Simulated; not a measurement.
# NBiCa3C, r2SCAN: a self-consistent calculation at fixed positions

Program: an electronic-structure code (development build), plane waves with its own PAW datasets. The cell is a crystal's, with a point defect. It was generated, and needn't be a real material.

## Input

Lengths are in Å, energies in eV and positions fractional. Keys for the starting density, mixing and convergence are left out.

```yaml
crystal:
  lattice:
    - [5.055366, 0.063736, -0.103981]
    - [0.063736, 4.967513, -0.000971]
    - [-0.103981, -0.000971, 5.113569]
  atoms:
    - { symbol: "N", position: [0.493847, 0.517344, 0.495261] }
    - { symbol: Bi, position: [0.971883, 0.997576, 0.986748] }
    - { symbol: Ca, position: [0.99576, 0.458618, 0.506968] }
    - { symbol: Ca, position: [0.4609, 0.015365, 0.500983] }
    - { symbol: Ca, position: [0.481183, 0.490556, 0.983675] }
    - { symbol: C, position: [0.928388, 0.5594, 0.946784] }
kpoints:
  mp_grid: { grid: [4, 4, 4], shift: [0.5, 0.0, 0.5] }
magnetization:
  spin_polarized: false
scf:
  occupations: { method: fermi_dirac, width: 0.0175 }
  lower_state_search: "off"
hamiltonian:
  pseudopotentials: { kind: paw }
  xc: r2scan
total_charge: 2
basis:
  ecutwfc: 500
```

## Result

- Free energy: -18529.6745 eV per cell, -3088.2791 eV per atom (its zero depends on the PAW datasets)
- Energy extrapolated to zero smearing: -18529.6712 eV per cell
- Valence electrons: 52
- k-points at the start of the run: 32
- Spin: not polarised

Electrons near each atom are the smooth valence density's integral over a sphere (radii in Å: N 1.02, Bi 1.40, Ca 1.40, C 1.06). The spheres may overlap, only waves up to 11 Å⁻¹ are summed, and the values aren't ionic charges.

| Atom | Electrons |
|---|---|
| N 1 | 4.55 |
| Bi 2 | 12.78 |
| Ca 3 | 8.42 |
| Ca 4 | 8.32 |
| Ca 5 | 8.44 |
| C 6 | 3.38 |

Long-wave Fourier components of the smooth valence density, as its integral over the cell times exp(-iG·r), in electrons:

| h k l | d, Å | Re | Im |
|---|---|---|---|
| 0 0 1 | 5.110 | 2.44 | 3.15 |
| 1 0 0 | 5.051 | 2.42 | 0.79 |
| 0 1 0 | 4.966 | -3.82 | -1.25 |
| 1 0 -1 | 3.668 | 9.71 | 2.29 |
| 1 1 0 | 3.587 | 4.34 | -0.38 |
| 0 1 1 | 3.562 | 4.14 | 1.64 |
| 0 1 -1 | 3.561 | 4.55 | 3.38 |
| 1 0 1 | 3.521 | 8.48 | 4.81 |
| 1 -1 0 | 3.497 | 5.37 | -0.22 |
| 1 1 -1 | 2.977 | 18.6 | 4.82 |
| 1 -1 -1 | 2.925 | 18.4 | -0.20 |
| 1 1 1 | 2.897 | 17.8 | 4.84 |
| 1 -1 1 | 2.848 | 18.6 | 0.39 |
| 0 0 2 | 2.555 | 25.1 | 2.90 |

This state isn't known to be the ground state.
